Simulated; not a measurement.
# NiI2, r2SCAN +U with spin-orbit coupling: a self-consistent calculation at fixed positions

Program: an electronic-structure code (development build), plane waves with its own PAW datasets. The cell is strained, with displaced atoms. It was generated, and needn't be a real material.

## Input

Lengths are in Å, energies in eV and positions fractional. Keys for the starting density, mixing and convergence are left out.

```yaml
crystal:
  lattice:
    - [3.931615, 0.042727, -0.001858]
    - [-1.928805, 3.378121, 0.013972]
    - [-1.956594, 1.137099, 6.651223]
  atoms:
    - { symbol: Ni, position: [0.925358, 0.972591, 0.00543], spin: 2, spin_axis: [-0.27849, 0.16185, 0.9467] }
    - { symbol: I, position: [0.269259, 0.703658, 0.716957] }
    - { symbol: I, position: [0.72633, 0.287354, 0.228918] }
kpoints:
  mp_grid: { grid: [5, 5, 3], shift: [0.5, 0.0, 0.0] }
magnetization:
  noncollinear: true
  spin_orbit: true
scf:
  occupations: { method: fermi_dirac, width: 0.0413 }
hamiltonian:
  pseudopotentials: { kind: paw_fr }
  xc: r2scan
  hubbard:
    projectors: all-electron-ortho-atomic
    sites: [{ species: Ni, l: d, u_eff: 2.92 }]
basis:
  ecutwfc: 500
```

## Result

- Free energy: -20875.7456 eV per cell, -6958.5819 eV per atom (its zero depends on the PAW datasets)
- Energy extrapolated to zero smearing: -20875.7456 eV per cell
- Valence electrons: 52
- k-points at the start of the run: 75
- Spin: spinor wavefunctions
- Total spin moment of the cell: about (-0.6, 0.3, 1.9) μB

Electrons near each atom are the smooth valence density's integral over a sphere (radii in Å: Ni 1.38, I 1.40). The spheres may overlap, only waves up to 11 Å⁻¹ are summed, and the values aren't ionic charges. The spin moments are the program's own, under a smooth weight round each atom that overlaps its neighbours', so an atom can show some of a neighbour's spin and they needn't add up to the total.

| Atom | Electrons | Spin moment (x, y, z), μB |
|---|---|---|
| Ni 1 | 17.04 | -0.42, 0.24, 1.43 |
| I 2 | 15.10 | -0.03, 0.02, 0.11 |
| I 3 | 15.16 | -0.03, 0.02, 0.11 |

Eigenvalues of the Hubbard occupation matrices (spin and orbital together):

- Ni 1 3d: 0.18 0.29 0.99 0.99 1.00 1.00 1.00 1.00 1.00 1.00

Long-wave Fourier components of the smooth valence density, as its integral over the cell times exp(-iG·r), in electrons:

| h k l | d, Å | Re | Im |
|---|---|---|---|
| 0 0 1 | 6.646 | 15.6 | -0.68 |
| 1 0 0 | 3.387 | 9.62 | 6.35 |
| 0 1 0 | 3.346 | 8.13 | 2.26 |
| 1 -1 -1 | 3.327 | 22.4 | 2.88 |
| 0 0 2 | 3.323 | -6.64 | -8.31 |
| 1 0 -1 | 3.245 | -8.84 | 10.1 |
| 0 1 1 | 3.224 | -6.38 | -2.13 |
| 1 -1 0 | 3.189 | -6.36 | 4.34 |
| 1 0 1 | 2.833 | 30.6 | 9.01 |
| 1 -1 -2 | 2.799 | 28.0 | -1.13 |
| 0 1 -1 | 2.798 | 31.0 | 0.09 |
| 1 0 -2 | 2.599 | 14.1 | 5.28 |
| 0 1 2 | 2.596 | 17.9 | 3.38 |
| 1 -1 1 | 2.568 | 5.84 | 2.29 |

This state isn't known to be the ground state.
